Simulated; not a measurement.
# Ho2CaPtO5, a composed functional: a self-consistent calculation at fixed positions

Program: an electronic-structure code (development build), plane waves with its own PAW datasets. The cell is a known structure type with other elements put in, then strained and with its atoms displaced. It was generated, and needn't be a real material.

## Input

Lengths are in Å, energies in eV and positions fractional. Keys for the starting density, mixing and convergence are left out.

```yaml
crystal:
  lattice:
    - [-0.022932, 5.529734, -0.045056]
    - [3.688792, -0.015021, 0.000651]
    - [1.831952, 2.801657, -5.495962]
  atoms:
    - { symbol: Ho, position: [0.242839, 0.745492, 0.587114] }
    - { symbol: Ho, position: [0.823106, 0.31705, 0.384815] }
    - { symbol: Ca, position: [0.520938, 0.557954, 0.986783] }
    - { symbol: Pt, position: [0.000297, 0.000349, 0.98531] }
    - { symbol: O, position: [0.398543, 0.202747, 0.701076] }
    - { symbol: O, position: [0.91382, 0.182046, 0.713715] }
    - { symbol: O, position: [0.652455, 0.885871, 0.299231] }
    - { symbol: O, position: [0.07832, 0.846752, 0.286678] }
    - { symbol: O, position: [0.009956, 0.519627, 0.991976] }
kpoints:
  mp_grid: { grid: [4, 5, 4], shift: [0.0, 0.5, 0.5] }
magnetization:
  spin_polarized: false
scf:
  occupations: { method: gaussian, width: 0.0657 }
  lower_state_search: standard
hamiltonian:
  pseudopotentials: { kind: paw }
  xc: { exchange: r2scan, correlation: pbe }
basis:
  ecutwfc: 500
```

## Result

- Free energy: -39857.2292 eV per cell, -4428.5810 eV per atom (its zero depends on the PAW datasets)
- Energy extrapolated to zero smearing: -39857.1902 eV per cell
- Valence electrons: 100
- k-points at the start of the run: 40
- Spin: not polarised

Electrons near each atom are the smooth valence density's integral over a sphere (radii in Å: Ho 1.40, Ca 1.40, Pt 1.40, O 0.95). The spheres may overlap, only waves up to 11 Å⁻¹ are summed, and the values aren't ionic charges.

| Atom | Electrons |
|---|---|
| Ho 1 | 19.29 |
| Ho 2 | 19.43 |
| Ca 3 | 8.31 |
| Pt 4 | 18.30 |
| O 5 | 5.78 |
| O 6 | 5.78 |
| O 7 | 5.85 |
| O 8 | 5.77 |
| O 9 | 6.14 |

Long-wave Fourier components of the smooth valence density, as its integral over the cell times exp(-iG·r), in electrons:

| h k l | d, Å | Re | Im |
|---|---|---|---|
| 0 0 1 | 5.473 | -6.19 | -0.18 |
| 1 0 1 | 4.968 | 27.6 | -1.70 |
| 1 0 0 | 4.903 | 22.9 | 0.31 |
| 0 1 0 | 3.496 | 4.99 | 2.20 |
| 0 1 1 | 3.495 | 2.68 | 2.09 |
| 1 -1 0 | 3.080 | -13.8 | 1.55 |
| 1 0 2 | 3.068 | -17.6 | 2.37 |
| 1 1 1 | 3.057 | -10.8 | 7.15 |
| 1 0 -1 | 3.023 | -12.1 | 6.61 |
| 2 0 1 | 2.764 | 27.4 | -6.35 |
| 0 0 2 | 2.737 | 11.8 | 4.48 |
| 1 -1 1 | 2.695 | 30.1 | 3.57 |
| 1 1 2 | 2.679 | 25.8 | -6.21 |
| 1 -1 -1 | 2.674 | 29.8 | -2.19 |

This state isn't known to be the ground state.
